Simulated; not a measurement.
# Ca8O7C, r2SCAN: a self-consistent calculation at fixed positions

Program: an electronic-structure code (development build), plane waves with its own PAW datasets. The cell is a crystal's, with a point defect. It was generated, and needn't be a real material.

## Input

Lengths are in Å, energies in eV and positions fractional. Keys for the starting density, mixing and convergence are left out.

```yaml
crystal:
  lattice:
    - [0.0, 4.76951587, 4.76951587]
    - [4.76951587, 0.0, 4.76951587]
    - [4.76951587, 4.76951587, 0.0]
  atoms:
    - { symbol: Ca, position: [0.0, 0.0, 0.0] }
    - { symbol: Ca, position: [0.0, 0.0, 0.5] }
    - { symbol: Ca, position: [0.0, 0.5, 0.0] }
    - { symbol: Ca, position: [0.0, 0.5, 0.5] }
    - { symbol: Ca, position: [0.5, 0.0, 0.0] }
    - { symbol: Ca, position: [0.5, 0.0, 0.5] }
    - { symbol: Ca, position: [0.5, 0.5, 0.0] }
    - { symbol: Ca, position: [0.5, 0.5, 0.5] }
    - { symbol: O, position: [0.25, 0.25, 0.25] }
    - { symbol: O, position: [0.25, 0.25, 0.75] }
    - { symbol: O, position: [0.25, 0.75, 0.25] }
    - { symbol: O, position: [0.25, 0.75, 0.75] }
    - { symbol: O, position: [0.75, 0.25, 0.25] }
    - { symbol: O, position: [0.75, 0.25, 0.75] }
    - { symbol: O, position: [0.75, 0.75, 0.25] }
    - { symbol: C, position: [0.75, 0.75, 0.75], spin: 2.0 }
kpoints:
  mp_grid: { grid: [3, 3, 3], shift: [0.0, 0.0, 0.0] }
magnetization:
  spin_polarized: true
scf:
  occupations: { method: fermi_dirac, width: 0.0951 }
hamiltonian:
  pseudopotentials: { kind: paw }
  xc: r2scan
basis:
  ecutwfc: 500
```

## Result

- Free energy: -18828.7398 eV per cell, -1176.7962 eV per atom (its zero depends on the PAW datasets)
- Energy extrapolated to zero smearing: -18828.7333 eV per cell
- Valence electrons: 126
- k-points at the start of the run: 14 (the crystal's symmetry wasn't imposed)
- Spin: collinear
- Total spin moment of the cell: about 2.0 μB

Electrons near each atom are the smooth valence density's integral over a sphere (radii in Å: Ca 1.40, O 0.95, C 1.06). The spheres may overlap, only waves up to 11 Å⁻¹ are summed, and the values aren't ionic charges. The spin moments are the program's own, from other spheres that don't overlap.

| Atom | Electrons | Spin moment, μB |
|---|---|---|
| Ca 1 | 8.67 | 0.00 |
| Ca 2 | 8.72 | 0.03 |
| Ca 3 | 8.72 | 0.02 |
| Ca 4 | 8.72 | 0.03 |
| Ca 5 | 8.72 | 0.03 |
| Ca 6 | 8.72 | 0.02 |
| Ca 7 | 8.72 | 0.03 |
| Ca 8 | 8.67 | 0.00 |
| O 9 | 5.71 | 0.04 |
| O 10 | 5.71 | 0.02 |
| O 11 | 5.71 | 0.01 |
| O 12 | 5.71 | 0.02 |
| O 13 | 5.71 | 0.01 |
| O 14 | 5.71 | 0.02 |
| O 15 | 5.71 | 0.01 |
| C 16 | 3.64 | 1.20 |

Long-wave Fourier components of the smooth valence density, as its integral over the cell times exp(-iG·r), in electrons:

| h k l | d, Å | Re | Im |
|---|---|---|---|
| 0 0 1 | 5.507 | 0.00 | -2.22 |
| 0 1 0 | 5.507 | 0.00 | -2.09 |
| 1 0 0 | 5.507 | 0.00 | -2.09 |
| 1 1 1 | 5.507 | 0.00 | 2.09 |
| 0 1 1 | 4.769 | 2.14 | 0.00 |
| 1 0 1 | 4.769 | 2.15 | 0.00 |
| 1 1 0 | 4.769 | 2.14 | 0.00 |
| 0 1 -1 | 3.373 | -2.32 | 0.00 |
| 1 0 -1 | 3.373 | -2.31 | 0.00 |
| 1 1 2 | 3.373 | -2.32 | 0.00 |
| 1 2 1 | 3.373 | -2.07 | 0.00 |
| 1 -1 0 | 3.373 | -2.07 | 0.00 |
| 2 1 1 | 3.373 | -2.07 | 0.00 |
| 0 1 2 | 2.876 | 0.00 | 2.31 |

This state isn't known to be the ground state.
